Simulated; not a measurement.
# Pd4As8, a composed functional: a self-consistent calculation at fixed positions

Program: an electronic-structure code (development build), plane waves with its own PAW datasets. The cell matches entry 9014776 of the Crystallography Open Database, at 0.963 times its volume per atom.

## Input

Lengths are in Å, energies in eV and positions fractional. Keys for the starting density, mixing and convergence are left out.

```yaml
crystal:
  lattice:
    - [5.91101087, 0.0, 0.0]
    - [0.0, 5.91101087, 0.0]
    - [0.0, 0.0, 5.91101087]
  atoms:
    - { symbol: Pd, position: [0.0, 0.0, 0.0] }
    - { symbol: Pd, position: [0.5, 0.0, 0.5] }
    - { symbol: Pd, position: [0.5, 0.5, 0.0] }
    - { symbol: Pd, position: [0.0, 0.5, 0.5] }
    - { symbol: As, position: [0.383, 0.383, 0.383] }
    - { symbol: As, position: [0.117, 0.617, 0.883] }
    - { symbol: As, position: [0.883, 0.117, 0.617] }
    - { symbol: As, position: [0.617, 0.883, 0.117] }
    - { symbol: As, position: [0.617, 0.617, 0.617] }
    - { symbol: As, position: [0.883, 0.383, 0.117] }
    - { symbol: As, position: [0.117, 0.883, 0.383] }
    - { symbol: As, position: [0.383, 0.117, 0.883] }
kpoints:
  mp_grid: { grid: [3, 3, 3], shift: [0.5, 0.5, 0.5] }
magnetization:
  spin_polarized: false
scf:
  occupations: { method: methfessel_paxton, width: 0.2135 }
  lower_state_search: "off"
hamiltonian:
  pseudopotentials: { kind: paw }
  xc: { exchange: b88, correlation: lda }
basis:
  ecutwfc: 420
```

## Result

- Free energy: -67399.5600 eV per cell, -5616.6300 eV per atom (its zero depends on the PAW datasets)
- Energy extrapolated to zero smearing: -67399.5704 eV per cell
- Valence electrons: 192
- k-points at the start of the run: 4
- Spin: not polarised

Electrons near each atom are the smooth valence density's integral over a sphere (radii in Å: Pd 1.40, As 1.40). The spheres may overlap, only waves up to 11 Å⁻¹ are summed, and the values aren't ionic charges.

| Atom | Electrons |
|---|---|
| Pd 1 | 17.72 |
| Pd 2 | 17.72 |
| Pd 3 | 17.72 |
| Pd 4 | 17.72 |
| As 5 | 14.30 |
| As 6 | 14.30 |
| As 7 | 14.30 |
| As 8 | 14.30 |
| As 9 | 14.30 |
| As 10 | 14.30 |
| As 11 | 14.30 |
| As 12 | 14.30 |

Long-wave Fourier components of the smooth valence density, as its integral over the cell times exp(-iG·r), in electrons:

| h k l | d, Å | Re | Im |
|---|---|---|---|
| 1 1 1 | 3.413 | 15.6 | 0.00 |
| 1 1 -1 | 3.413 | 15.6 | 0.00 |
| 1 -1 1 | 3.413 | 15.6 | 0.00 |
| 1 -1 -1 | 3.413 | 15.6 | 0.00 |
| 0 0 2 | 2.955 | 54.2 | 0.00 |
| 0 2 0 | 2.955 | 54.2 | 0.00 |
| 2 0 0 | 2.955 | 54.2 | 0.00 |
| 0 2 1 | 2.643 | 49.1 | 0.00 |
| 0 2 -1 | 2.643 | -49.1 | 0.00 |
| 1 0 2 | 2.643 | 49.1 | 0.00 |
| 1 0 -2 | 2.643 | -49.1 | 0.00 |
| 2 1 0 | 2.643 | 49.1 | 0.00 |
| 2 -1 0 | 2.643 | -49.1 | 0.00 |
| 1 1 2 | 2.413 | -33.9 | 0.00 |

This state isn't known to be the ground state.
